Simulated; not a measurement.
# Pr2O2I2, PBE: a self-consistent calculation at fixed positions

Program: an electronic-structure code (development build), plane waves with its own PAW datasets. The cell is strained, with displaced atoms. It was generated, and needn't be a real material.

## Input

Lengths are in Å, energies in eV and positions fractional. Keys for the starting density, mixing and convergence are left out.

```yaml
crystal:
  lattice:
    - [4.195942, 0.041157, -0.034124]
    - [0.041157, 3.987308, -0.01506]
    - [-0.076516, -0.033768, 9.183606]
  atoms:
    - { symbol: Pr, position: [0.010632, 0.5424, 0.146973] }
    - { symbol: Pr, position: [0.461265, 0.975551, 0.867036] }
    - { symbol: O, position: [0.967556, 0.952702, 0.002583] }
    - { symbol: O, position: [0.491587, 0.498946, 0.015306] }
    - { symbol: I, position: [0.00029, 0.483476, 0.682466] }
    - { symbol: I, position: [0.444213, 0.972426, 0.325666] }
kpoints:
  mp_grid: { grid: [4, 5, 2], shift: [0.5, 0.0, 0.5] }
magnetization:
  spin_polarized: false
scf:
  occupations: { method: fermi_dirac }
  lower_state_search: "off"
hamiltonian:
  pseudopotentials: { kind: paw }
  xc: pbe
basis:
  ecutwfc: 420
```

## Result

- Free energy: -30038.8905 eV per cell, -5006.4817 eV per atom (its zero depends on the PAW datasets)
- Energy extrapolated to zero smearing: -30038.4111 eV per cell
- Valence electrons: 72
- k-points at the start of the run: 20
- Spin: not polarised

Electrons near each atom are the smooth valence density's integral over a sphere (radii in Å: Pr 1.40, O 0.95, I 1.40). The spheres may overlap, only waves up to 11 Å⁻¹ are summed, and the values aren't ionic charges.

| Atom | Electrons |
|---|---|
| Pr 1 | 10.53 |
| Pr 2 | 10.41 |
| O 3 | 5.68 |
| O 4 | 5.64 |
| I 5 | 15.16 |
| I 6 | 15.18 |

Long-wave Fourier components of the smooth valence density, as its integral over the cell times exp(-iG·r), in electrons:

| h k l | d, Å | Re | Im |
|---|---|---|---|
| 0 0 1 | 9.182 | 12.7 | -0.96 |
| 0 0 2 | 4.591 | -8.99 | -0.09 |
| 1 0 0 | 4.195 | 0.90 | -6.17 |
| 0 1 0 | 3.987 | -0.19 | 5.60 |
| 1 0 -1 | 3.839 | 2.56 | -9.21 |
| 1 0 1 | 3.792 | -2.99 | 11.5 |
| 0 1 -1 | 3.667 | -3.79 | 12.9 |
| 0 1 1 | 3.647 | 3.52 | -7.06 |
| 1 0 -2 | 3.122 | -6.23 | 29.7 |
| 1 0 2 | 3.072 | 1.65 | -23.1 |
| 0 0 3 | 3.061 | 18.8 | -1.72 |
| 0 1 -2 | 3.021 | 3.29 | -26.9 |
| 0 1 2 | 2.999 | 0.06 | 27.7 |
| 1 1 0 | 2.919 | -20.1 | -3.84 |

This state isn't known to be the ground state.
